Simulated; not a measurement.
# Y3Ga3Mg3, PBE: a self-consistent calculation at fixed positions

Program: an electronic-structure code (development build), plane waves with its own PAW datasets. The cell matches entry 2216819 of the Crystallography Open Database, at 1.021 times its volume per atom.

## Input

Lengths are in Å, energies in eV and positions fractional. Keys for the starting density, mixing and convergence are left out.

```yaml
crystal:
  lattice:
    - [3.660018, 6.339334, 0.0]
    - [-3.660018, 6.339334, 0.0]
    - [0.0, 0.0, 4.451597]
  atoms:
    - { symbol: "Y", position: [0.57308, 0.42692, 0.5] }
    - { symbol: "Y", position: [0.42692, 0.0, 0.5] }
    - { symbol: "Y", position: [0.0, 0.57308, 0.5] }
    - { symbol: Ga, position: [0.3333, 0.3334, 0.0] }
    - { symbol: Ga, position: [0.6667, 0.6666, 0.0] }
    - { symbol: Ga, position: [0.0, 0.0, 0.5] }
    - { symbol: Mg, position: [0.2443, 0.7557, 0.0] }
    - { symbol: Mg, position: [0.7557, 0.0, 0.0] }
    - { symbol: Mg, position: [0.0, 0.2443, 0.0] }
kpoints:
  mp_grid: { grid: [3, 3, 4], shift: [0.0, 0.0, 0.0] }
magnetization:
  spin_polarized: false
scf:
  occupations: { method: fermi_dirac }
  lower_state_search: "off"
hamiltonian:
  pseudopotentials: { kind: paw }
  xc: pbe
basis:
  ecutwfc: 420
```

## Result

- Free energy: -28671.1225 eV per cell, -3185.6803 eV per atom (its zero depends on the PAW datasets)
- Energy extrapolated to zero smearing: -28671.0731 eV per cell
- Valence electrons: 102
- k-points at the start of the run: 12
- Spin: not polarised

Electrons near each atom are the smooth valence density's integral over a sphere (radii in Å: Y 1.40, Ga 1.40, Mg 1.40). The spheres may overlap, only waves up to 11 Å⁻¹ are summed, and the values aren't ionic charges.

| Atom | Electrons |
|---|---|
| Y 1 | 8.82 |
| Y 2 | 8.82 |
| Y 3 | 8.82 |
| Ga 4 | 12.08 |
| Ga 5 | 12.08 |
| Ga 6 | 12.04 |
| Mg 7 | 8.98 |
| Mg 8 | 8.98 |
| Mg 9 | 8.98 |

Long-wave Fourier components of the smooth valence density, as its integral over the cell times exp(-iG·r), in electrons:

| h k l | d, Å | Re | Im |
|---|---|---|---|
| 0 1 0 | 6.339 | 2.48 | 0.00 |
| 1 0 0 | 6.339 | 2.50 | 0.00 |
| 1 1 0 | 6.339 | 2.50 | 0.00 |
| 0 0 1 | 4.452 | 13.3 | 0.00 |
| 1 2 0 | 3.660 | 15.6 | 4.14 |
| 1 -1 0 | 3.660 | 15.6 | 4.14 |
| 2 1 0 | 3.660 | 15.6 | -4.14 |
| 0 1 1 | 3.643 | -6.83 | 0.00 |
| 0 1 -1 | 3.643 | -6.83 | 0.00 |
| 1 0 1 | 3.643 | -6.82 | 0.00 |
| 1 0 -1 | 3.643 | -6.82 | 0.00 |
| 1 1 1 | 3.643 | -6.82 | 0.00 |
| 1 1 -1 | 3.643 | -6.82 | 0.00 |
| 0 2 0 | 3.170 | 4.95 | 0.00 |

This state isn't known to be the ground state.
